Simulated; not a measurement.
# Fe2Br2O2, a composed functional: a self-consistent calculation at fixed positions

Program: an electronic-structure code (development build), plane waves with its own PAW datasets. The cell is a known structure type with other elements put in, at an estimated volume. It was generated, and needn't be a real material.

## Input

Lengths are in Å, energies in eV and positions fractional. Keys for the starting density, mixing and convergence are left out.

```yaml
crystal:
  lattice:
    - [3.85342108, 0.0, 0.0]
    - [0.0, 7.86097959, 0.0]
    - [0.0, 0.0, 3.39101075]
  atoms:
    - { symbol: Fe, position: [0.0, 0.097, 0.5], spin: 4.0 }
    - { symbol: Fe, position: [0.5, 0.903, 0.0], spin: 4.0 }
    - { symbol: Br, position: [0.0, 0.305, 0.0], spin: 0.0 }
    - { symbol: Br, position: [0.5, 0.695, 0.5], spin: 0.0 }
    - { symbol: O, position: [0.0, 0.917, 0.0], spin: 0.0 }
    - { symbol: O, position: [0.5, 0.083, 0.5], spin: 0.0 }
kpoints:
  mp_grid: { grid: [5, 3, 5], shift: [0, 0, 0] }
magnetization:
  spin_polarized: true
scf:
  occupations: { method: fermi_dirac }
hamiltonian:
  pseudopotentials: { kind: paw }
  xc: { preset: r2scan0, exx: 0.127 }
basis:
  ecutwfc: 500
```

## Result

- Free energy: -15693.0069 eV per cell, -2615.5011 eV per atom (its zero depends on the PAW datasets)
- Energy extrapolated to zero smearing: -15693.0068 eV per cell
- Valence electrons: 58
- k-points at the start of the run: 18
- Spin: collinear
- Total spin moment of the cell: about 10.0 μB

Electrons near each atom are the smooth valence density's integral over a sphere (radii in Å: Fe 1.40, Br 1.40, O 0.95). The spheres may overlap, only waves up to 11 Å⁻¹ are summed, and the values aren't ionic charges. The spin moments are the program's own, from other spheres that don't overlap.

| Atom | Electrons | Spin moment, μB |
|---|---|---|
| Fe 1 | 15.73 | 3.85 |
| Fe 2 | 15.73 | 3.85 |
| Br 3 | 6.26 | 0.22 |
| Br 4 | 6.26 | 0.22 |
| O 5 | 5.76 | 0.45 |
| O 6 | 5.76 | 0.45 |

Long-wave Fourier components of the smooth valence density, as its integral over the cell times exp(-iG·r), in electrons:

| h k l | d, Å | Re | Im |
|---|---|---|---|
| 0 1 0 | 7.861 | 30.3 | 0.00 |
| 0 2 0 | 3.930 | 7.26 | 0.00 |
| 1 1 0 | 3.460 | 0.00 | -15.6 |
| 1 -1 0 | 3.460 | 0.00 | 15.6 |
| 0 1 1 | 3.114 | 0.00 | 11.8 |
| 0 1 -1 | 3.114 | 0.00 | 11.8 |
| 1 2 0 | 2.752 | 0.00 | -9.70 |
| 1 -2 0 | 2.752 | 0.00 | 9.70 |
| 0 3 0 | 2.620 | -1.64 | 0.00 |
| 0 2 1 | 2.567 | 0.00 | 28.6 |
| 0 2 -1 | 2.567 | 0.00 | 28.6 |
| 1 0 1 | 2.546 | -8.21 | 0.00 |
| 1 0 -1 | 2.546 | -8.21 | 0.00 |
| 1 1 1 | 2.422 | -10.5 | 0.00 |

This state isn't known to be the ground state. A hybrid can settle in a wrong state on a partly filled d or f shell, so these values are doubtful.
